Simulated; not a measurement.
# K2Yb2Se4, r2SCAN: a self-consistent calculation at fixed positions

Program: an electronic-structure code (development build), plane waves with its own PAW datasets. The cell is a slab in vacuum. It was generated, and needn't be a real material.

## Input

Lengths are in Å, energies in eV and positions fractional. Keys for the starting density, mixing and convergence are left out.

```yaml
crystal:
  lattice:
    - [4.139483, 0.0, 0.0]
    - [2.129151, 3.628499, 0.0]
    - [0.0, 0.0, 29.29771846]
  atoms:
    - { symbol: K, position: [0.228675, 0.240545, 0.47835456] }
    - { symbol: K, position: [0.92556, 0.88977, 0.70987502] }
    - { symbol: Yb, position: [0.87334, 0.964201, 0.34036456] }
    - { symbol: Yb, position: [0.511401, 0.600665, 0.59085053] }
    - { symbol: Se, position: [0.203134, 0.282955, 0.29012498] }
    - { symbol: Se, position: [0.928104, 0.869324, 0.54064486] }
    - { symbol: Se, position: [0.561196, 0.570804, 0.38871642] }
    - { symbol: Se, position: [0.21145, 0.222817, 0.6472823] }
kpoints:
  mp_grid: { grid: [5, 5, 1], shift: [0.5, 0.0, 0.0] }
magnetization:
  spin_polarized: false
scf:
  occupations: { method: fermi_dirac, width: 0.0382 }
  lower_state_search: standard
hamiltonian:
  pseudopotentials: { kind: paw }
  xc: r2scan
efield:
  axis: 3
  dipole_correction: true
basis:
  ecutwfc: 500
```

## Result

- Free energy: -52620.9922 eV per cell, -6577.6240 eV per atom (its zero depends on the PAW datasets)
- Energy extrapolated to zero smearing: -52620.9607 eV per cell
- Valence electrons: 130
- k-points at the start of the run: 13
- Spin: not polarised

Electrons near each atom are the smooth valence density's integral over a sphere (radii in Å: K 1.40, Yb 1.40, Se 1.40). The spheres may overlap, only waves up to 11 Å⁻¹ are summed, and the values aren't ionic charges.

| Atom | Electrons |
|---|---|
| K 1 | 7.89 |
| K 2 | 7.90 |
| Yb 3 | 22.03 |
| Yb 4 | 22.04 |
| Se 5 | 14.98 |
| Se 6 | 15.27 |
| Se 7 | 15.11 |
| Se 8 | 15.18 |

Long-wave Fourier components of the smooth valence density, as the integral over the cell of the density times exp(-iG·r), in electrons:

| h k l | d, Å | Re | Im |
|---|---|---|---|
| 0 0 1 | 29.298 | -85.2 | -8.75 |
| 0 0 2 | 14.649 | -1.02 | -1.76 |
| 0 0 3 | 9.766 | 45.6 | 24.5 |
| 0 0 4 | 7.324 | -28.8 | -35.1 |
| 0 0 5 | 5.859 | -1.98 | 23.7 |
| 0 0 6 | 4.883 | 7.83 | -4.50 |
| 0 0 7 | 4.185 | 1.35 | -5.52 |
| 0 0 8 | 3.662 | -1.76 | 5.48 |
| 0 1 0 | 3.628 | 4.80 | 2.83 |
| 1 1 0 | 3.621 | 8.28 | 4.66 |
| 0 1 1 | 3.601 | -6.46 | -13.8 |
| 0 1 -1 | 3.601 | 8.55 | -3.68 |
| 1 1 1 | 3.594 | -3.47 | 0.94 |
| 1 1 -1 | 3.594 | -19.6 | -0.71 |

This state isn't known to be the ground state.
